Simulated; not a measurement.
# NbCl6Li2, PBE: a self-consistent calculation at fixed positions

Program: an electronic-structure code (development build), plane waves with its own PAW datasets. The cell is a known structure type with other elements put in, at an estimated volume. It was generated, and needn't be a real material.

## Input

Lengths are in Å, energies in eV and positions fractional. Keys for the starting density, mixing and convergence are left out.

```yaml
crystal:
  lattice:
    - [3.062868, 5.305043, 0.0]
    - [-3.062868, 5.305043, 0.0]
    - [0.0, 0.0, 5.698463]
  atoms:
    - { symbol: Nb, position: [0.0, 0.0, 0.0] }
    - { symbol: Cl, position: [0.329, 0.671, 0.259] }
    - { symbol: Cl, position: [0.0, 0.329, 0.259] }
    - { symbol: Cl, position: [0.671, 0.0, 0.259] }
    - { symbol: Cl, position: [0.0, 0.671, 0.741] }
    - { symbol: Cl, position: [0.671, 0.329, 0.741] }
    - { symbol: Cl, position: [0.329, 0.0, 0.741] }
    - { symbol: Li, position: [0.3333, 0.3334, 0.5] }
    - { symbol: Li, position: [0.6667, 0.6666, 0.5] }
kpoints:
  mp_grid: { grid: [4, 4, 3], shift: [0.0, 0.0, 0.0] }
magnetization:
  spin_polarized: false
scf:
  occupations: { method: fermi_dirac, width: 0.0314 }
  lower_state_search: "off"
hamiltonian:
  pseudopotentials: { kind: paw }
  xc: pbe
basis:
  ecutwfc: 420
```

## Result

- Free energy: -11451.2515 eV per cell, -1272.3613 eV per atom (its zero depends on the PAW datasets)
- Energy extrapolated to zero smearing: -11451.2294 eV per cell
- Valence electrons: 61
- k-points at the start of the run: 17
- Spin: not polarised

Electrons near each atom are the smooth valence density's integral over a sphere (radii in Å: Nb 1.40, Cl 1.28, Li 1.40). The spheres may overlap, only waves up to 11 Å⁻¹ are summed, and the values aren't ionic charges.

| Atom | Electrons |
|---|---|
| Nb 1 | 11.02 |
| Cl 2 | 6.24 |
| Cl 3 | 6.24 |
| Cl 4 | 6.24 |
| Cl 5 | 6.24 |
| Cl 6 | 6.24 |
| Cl 7 | 6.24 |
| Li 8 | 2.83 |
| Li 9 | 2.83 |

Long-wave Fourier components of the smooth valence density, as its integral over the cell times exp(-iG·r), in electrons:

| h k l | d, Å | Re | Im |
|---|---|---|---|
| 0 0 1 | 5.699 | 3.57 | 0.00 |
| 1 0 0 | 5.305 | 8.20 | 0.00 |
| 1 1 0 | 5.305 | 8.20 | 0.00 |
| 0 1 0 | 5.305 | 8.19 | 0.00 |
| 1 0 1 | 3.883 | 10.3 | 0.00 |
| 1 0 -1 | 3.883 | 10.3 | 0.00 |
| 1 1 1 | 3.883 | 10.3 | 0.00 |
| 1 1 -1 | 3.883 | 10.3 | 0.00 |
| 0 1 1 | 3.883 | 10.3 | 0.00 |
| 0 1 -1 | 3.883 | 10.3 | 0.00 |
| 2 1 0 | 3.063 | -0.32 | 0.00 |
| 1 2 0 | 3.063 | -0.32 | 0.00 |
| 1 -1 0 | 3.063 | -0.32 | 0.00 |
| 0 0 2 | 2.849 | -9.51 | 0.00 |

This state isn't known to be the ground state.
